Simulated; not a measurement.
# PrBi, r2SCAN: a self-consistent calculation at fixed positions

Program: an electronic-structure code (development build), plane waves with its own PAW datasets. The cell is a known structure type with other elements put in, at an estimated volume. It was generated, and needn't be a real material.

## Input

Lengths are in Å, energies in eV and positions fractional. Keys for the starting density, mixing and convergence are left out.

```yaml
crystal:
  lattice:
    - [3.888601, 0.0, 0.0]
    - [0.0, 3.888601, 0.0]
    - [0.0, 0.0, 3.888601]
  atoms:
    - { symbol: Pr, position: [0.0, 0.0, 0.0] }
    - { symbol: Bi, position: [0.5, 0.5, 0.5] }
kpoints:
  mp_grid: { grid: [5, 5, 5], shift: [0.5, 0.5, 0.5] }
magnetization:
  spin_polarized: false
scf:
  occupations: { method: fermi_dirac, width: 0.1391 }
  lower_state_search: standard
hamiltonian:
  pseudopotentials: { kind: paw }
  xc: r2scan
basis:
  ecutwfc: 500
```

## Result

- Free energy: -19360.3089 eV per cell, -9680.1544 eV per atom (its zero depends on the PAW datasets)
- Energy extrapolated to zero smearing: -19360.0449 eV per cell
- Valence electrons: 28
- k-points at the start of the run: 63 (the crystal's symmetry wasn't imposed)
- Spin: not polarised

Electrons near each atom are the smooth valence density's integral over a sphere (radii in Å: Pr 1.40, Bi 1.40). The spheres may overlap, only waves up to 11 Å⁻¹ are summed, and the values aren't ionic charges.

| Atom | Electrons |
|---|---|
| Pr 1 | 10.42 |
| Bi 2 | 13.06 |

Long-wave Fourier components of the smooth valence density, as the integral over the cell of the density times exp(-iG·r), in electrons:

| h k l | d, Å | Re | Im |
|---|---|---|---|
| 0 0 1 | 3.889 | -2.54 | 0.00 |
| 0 1 0 | 3.889 | -2.56 | 0.00 |
| 1 0 0 | 3.889 | -2.56 | 0.00 |
| 0 1 1 | 2.750 | 12.0 | 0.00 |
| 0 1 -1 | 2.750 | 12.0 | 0.00 |
| 1 0 1 | 2.750 | 12.0 | 0.00 |
| 1 0 -1 | 2.750 | 12.0 | 0.00 |
| 1 1 0 | 2.750 | 12.0 | 0.00 |
| 1 -1 0 | 2.750 | 12.0 | 0.00 |
| 1 1 1 | 2.245 | -1.88 | 0.00 |
| 1 1 -1 | 2.245 | -1.88 | 0.00 |
| 1 -1 1 | 2.245 | -1.88 | 0.00 |
| 1 -1 -1 | 2.245 | -1.88 | 0.00 |
| 0 0 2 | 1.944 | 6.23 | 0.00 |

This state isn't known to be the ground state. Spin polarisation was switched off, and a magnetic state may lie much lower.
